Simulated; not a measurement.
# O4I2Mn2, r2SCAN +U with spin-orbit coupling: a self-consistent calculation at fixed positions

Program: an electronic-structure code (development build), plane waves with its own PAW datasets. The cell is a known structure type with other elements put in, at an estimated volume. It was generated, and needn't be a real material.

## Input

Lengths are in Å, energies in eV and positions fractional. Keys for the starting density, mixing and convergence are left out.

```yaml
crystal:
  lattice:
    - [1.787509, 3.096058, 0.0]
    - [5.362529, -3.096058, 0.0]
    - [0.0, -2.064034, 5.928013]
  atoms:
    - { symbol: O, position: [0.3624, 0.8792, 0.7248] }
    - { symbol: O, position: [0.8624, 0.3792, 0.7248] }
    - { symbol: O, position: [0.1376, 0.6208, 0.2752] }
    - { symbol: O, position: [0.6376, 0.1208, 0.2752] }
    - { symbol: I, position: [0.0, 0.0, 0.0] }
    - { symbol: I, position: [0.5, 0.5, 0.0] }
    - { symbol: Mn, position: [0.25, 0.25, 0.5], spin: 4.5, spin_axis: [0.5, 0.86603, 0.0] }
    - { symbol: Mn, position: [0.75, 0.75, 0.5], spin: 4.5, spin_axis: [0.5, 0.86603, 0.0] }
kpoints:
  mp_grid: { grid: [5, 3, 3], shift: [0.5, 0.5, 0.5] }
magnetization:
  noncollinear: true
  spin_orbit: true
scf:
  occupations: { method: gaussian, width: 0.0232 }
hamiltonian:
  pseudopotentials: { kind: paw_fr }
  xc: r2scan
  hubbard:
    projectors: all-electron-ortho-atomic
    sites: [{ species: Mn, l: d, u: 1.98, j: 0.48 }]
basis:
  ecutwfc: 500
```

## Result

- Free energy: -25101.7593 eV per cell, -3137.7199 eV per atom (its zero depends on the PAW datasets)
- Energy extrapolated to zero smearing: -25101.7587 eV per cell
- Valence electrons: 88
- k-points at the start of the run: 23
- Spin: spinor wavefunctions
- Total spin moment of the cell: about (3.0, 5.1, 0.0) μB

Electrons near each atom are the smooth valence density's integral over a sphere (radii in Å: O 0.95, I 1.40, Mn 1.40). The spheres may overlap, only waves up to 11 Å⁻¹ are summed, and the values aren't ionic charges. The spin moments are the program's own, under a smooth weight round each atom that overlaps its neighbours', so an atom can show some of a neighbour's spin and they needn't add up to the total.

| Atom | Electrons | Spin moment (x, y, z), μB |
|---|---|---|
| O 1 | 5.47 | -0.18, -0.32, 0.00 |
| O 2 | 5.47 | -0.18, -0.32, 0.00 |
| O 3 | 5.47 | -0.18, -0.32, 0.00 |
| O 4 | 5.47 | -0.18, -0.32, 0.00 |
| I 5 | 14.83 | -0.29, -0.49, 0.00 |
| I 6 | 14.83 | -0.29, -0.49, 0.00 |
| Mn 7 | 13.54 | 2.14, 3.71, 0.00 |
| Mn 8 | 13.54 | 2.14, 3.71, 0.00 |

Eigenvalues of the Hubbard occupation matrices (spin and orbital together):

- Mn 7 3d: 0.02 0.02 0.02 0.08 0.08 0.97 0.97 1.00 1.00 1.00
- Mn 8 3d: 0.02 0.02 0.02 0.08 0.08 0.97 0.97 1.00 1.00 1.00

Long-wave Fourier components of the smooth valence density, as its integral over the cell times exp(-iG·r), in electrons:

| h k l | d, Å | Re | Im |
|---|---|---|---|
| 0 0 1 | 5.928 | -1.07 | 0.00 |
| 0 2 0 | 3.050 | 0.57 | 0.00 |
| 1 -1 -1 | 3.050 | 0.57 | 0.00 |
| 1 1 0 | 3.050 | 0.57 | 0.00 |
| 0 0 2 | 2.964 | 23.5 | 0.00 |
| 1 -1 0 | 2.924 | 22.3 | 0.00 |
| 0 2 1 | 2.924 | 22.3 | 0.00 |
| 1 1 -1 | 2.924 | 22.3 | 0.00 |
| 0 2 -1 | 2.541 | 51.0 | 0.00 |
| 1 1 1 | 2.541 | 51.0 | 0.00 |
| 1 -1 -2 | 2.541 | 51.0 | 0.00 |
| 1 -1 1 | 2.335 | 2.06 | 0.00 |
| 0 2 2 | 2.335 | 2.06 | 0.00 |
| 1 1 -2 | 2.335 | 2.06 | 0.00 |

This state isn't known to be the ground state.
